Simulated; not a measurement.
# Mg3HNO2Sm2Te, a composed functional: a self-consistent calculation at fixed positions

Program: an electronic-structure code (development build), plane waves with its own PAW datasets. The cell is a stack of two films. It was generated, and needn't be a real material.

## Input

Lengths are in Å, energies in eV and positions fractional. Keys for the starting density, mixing and convergence are left out.

```yaml
crystal:
  lattice:
    - [3.956683, 0.020089, 0.012234]
    - [-0.020089, -4.014089, -0.008145]
    - [0.033238, 0.022131, 10.625132]
  atoms:
    - { symbol: Mg, position: [0.961526, 0.58836, 0.069932] }
    - { symbol: Mg, position: [0.965226, 0.121213, 0.279917] }
    - { symbol: Mg, position: [0.471641, 0.609476, 0.25557] }
    - { symbol: H, position: [0.401784, 0.10964, 0.08517] }
    - { symbol: "N", position: [0.929175, 0.583058, 0.279352] }
    - { symbol: O, position: [0.64701, 0.762908, 0.785976] }
    - { symbol: O, position: [0.182244, 0.272046, 0.783995] }
    - { symbol: Sm, position: [0.170645, 0.775852, 0.671854], spin: 5.0 }
    - { symbol: Sm, position: [0.652115, 0.224912, 0.880202], spin: 5.0 }
    - { symbol: Te, position: [0.63628, 0.27447, 0.46318] }
kpoints:
  mp_grid: { grid: [5, 5, 2], shift: [0.0, 0.5, 0.5] }
magnetization:
  spin_polarized: true
scf:
  occupations: { method: gaussian, width: 0.0115 }
hamiltonian:
  pseudopotentials: { kind: paw }
  xc: { exchange: slater, correlation: none }
basis:
  ecutwfc: 420
```

## Result

- Free energy: -29546.5376 eV per cell, -2954.6538 eV per atom (its zero depends on the PAW datasets)
- Energy extrapolated to zero smearing: -29546.5369 eV per cell
- Valence electrons: 96
- k-points at the start of the run: 25
- Spin: collinear
- Total spin moment of the cell: about 11.1 μB

Electrons near each atom are the smooth valence density's integral over a sphere (radii in Å: Mg 1.40, H 0.66, N 1.02, O 0.95, Sm 1.40, Te 1.40). The spheres may overlap, only waves up to 11 Å⁻¹ are summed, and the values aren't ionic charges. The spin moments are the program's own, from other spheres that don't overlap.

| Atom | Electrons | Spin moment, μB |
|---|---|---|
| Mg 1 | 9.05 | 0.04 |
| Mg 2 | 9.76 | 0.00 |
| Mg 3 | 9.70 | 0.00 |
| H 4 | 0.53 | 0.01 |
| N 5 | 4.92 | 0.02 |
| O 6 | 5.67 | -0.14 |
| O 7 | 5.66 | -0.14 |
| Sm 8 | 13.81 | 5.17 |
| Sm 9 | 14.08 | 5.01 |
| Te 10 | 14.24 | -0.03 |

Long-wave Fourier components of the smooth valence density, as its integral over the cell times exp(-iG·r), in electrons:

| h k l | d, Å | Re | Im |
|---|---|---|---|
| 0 0 1 | 10.625 | -1.88 | 3.14 |
| 0 0 2 | 5.312 | -19.3 | 10.8 |
| 0 1 0 | 4.014 | -8.74 | -6.21 |
| 1 0 0 | 3.957 | 1.06 | 11.1 |
| 0 1 -1 | 3.760 | -2.23 | -7.14 |
| 0 1 1 | 3.750 | -5.10 | 11.3 |
| 1 0 1 | 3.715 | 11.8 | -2.23 |
| 1 0 -1 | 3.700 | -2.80 | 8.30 |
| 0 0 3 | 3.542 | -1.87 | 1.26 |
| 0 1 -2 | 3.209 | -26.2 | -18.0 |
| 0 1 2 | 3.196 | 22.6 | -9.77 |
| 1 0 2 | 3.183 | -23.8 | -2.45 |
| 1 0 -2 | 3.164 | 11.2 | 25.2 |
| 1 -1 0 | 2.832 | -11.2 | -7.52 |

This state isn't known to be the ground state. An open f shell has many self-consistent states, and a run often ends in a higher one.
